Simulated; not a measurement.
# CuO2Ca2Cl2, r2SCAN +U: a self-consistent calculation at fixed positions

Program: an electronic-structure code (development build), plane waves with its own PAW datasets. The cell matches entry 2002174 of the Crystallography Open Database, at 1.011 times its volume per atom.

## Input

Lengths are in Å, energies in eV and positions fractional. Keys for the starting density, mixing and convergence are left out.

```yaml
crystal:
  lattice:
    - [-1.9398815, 1.9398815, 7.51415559]
    - [1.9398815, -1.9398815, 7.51415559]
    - [1.9398815, 1.9398815, -7.51415559]
  atoms:
    - { symbol: Cu, position: [0.0, 0.0, 0.0] }
    - { symbol: O, position: [0.5, 0.0, 0.5] }
    - { symbol: O, position: [0.0, 0.5, 0.5] }
    - { symbol: Ca, position: [0.3957, 0.3957, 0.0] }
    - { symbol: Ca, position: [0.6043, 0.6043, 0.0] }
    - { symbol: Cl, position: [0.1826, 0.1826, 0.0] }
    - { symbol: Cl, position: [0.8174, 0.8174, 0.0] }
kpoints:
  mp_grid: { grid: [5, 5, 7], shift: [0.0, 0.0, 0.0] }
magnetization:
  spin_polarized: true
scf:
  occupations: { method: fermi_dirac }
hamiltonian:
  pseudopotentials: { kind: paw }
  xc: r2scan
  hubbard:
    projectors: all-electron-ortho-atomic
    sites: [{ species: Cu, l: d, u_eff: 3.42 }]
basis:
  ecutwfc: 500
```

## Result

- Free energy: -13589.1842 eV per cell, -1941.3120 eV per atom (its zero depends on the PAW datasets)
- Energy extrapolated to zero smearing: -13589.1770 eV per cell
- Valence electrons: 65
- k-points at the start of the run: 54
- Spin: collinear
- Total spin moment of the cell: about 0.7 μB

Electrons near each atom are the smooth valence density's integral over a sphere (radii in Å: Cu 1.40, O 0.95, Ca 1.40, Cl 1.28). The spheres may overlap, only waves up to 11 Å⁻¹ are summed, and the values aren't ionic charges. The spin moments are the program's own, from other spheres that don't overlap.

| Atom | Electrons | Spin moment, μB |
|---|---|---|
| Cu 1 | 19.18 | 0.53 |
| O 2 | 5.73 | 0.09 |
| O 3 | 5.73 | 0.09 |
| Ca 4 | 8.43 | 0.00 |
| Ca 5 | 8.43 | 0.00 |
| Cl 6 | 6.27 | 0.00 |
| Cl 7 | 6.27 | 0.00 |

Eigenvalues of the Hubbard occupation matrices (spin up; spin down):

- Cu 1 3d: 0.95 0.98 1.00 1.00 1.00; 0.47 0.98 1.00 1.00 1.00

Long-wave Fourier components of the smooth valence density, as its integral over the cell times exp(-iG·r), in electrons:

| h k l | d, Å | Re | Im |
|---|---|---|---|
| 1 1 -1 | 7.514 | 25.8 | 0.00 |
| 2 2 -2 | 3.757 | 13.5 | 0.00 |
| 0 1 0 | 3.757 | 9.06 | 0.00 |
| 0 1 -1 | 3.757 | 9.06 | 0.00 |
| 1 0 0 | 3.757 | 9.06 | 0.00 |
| 1 0 -1 | 3.757 | 9.06 | 0.00 |
| 1 2 -2 | 3.067 | 11.9 | 0.00 |
| 1 2 -1 | 3.067 | 11.9 | 0.00 |
| 2 1 -1 | 3.067 | 11.9 | 0.00 |
| 2 1 -2 | 3.067 | 11.9 | 0.00 |
| 0 0 1 | 2.743 | 21.8 | 0.00 |
| 1 -1 0 | 2.743 | 21.8 | 0.00 |
| 0 2 -1 | 2.577 | 4.24 | 0.00 |
| 1 1 0 | 2.577 | 4.24 | 0.00 |

This state isn't known to be the ground state.
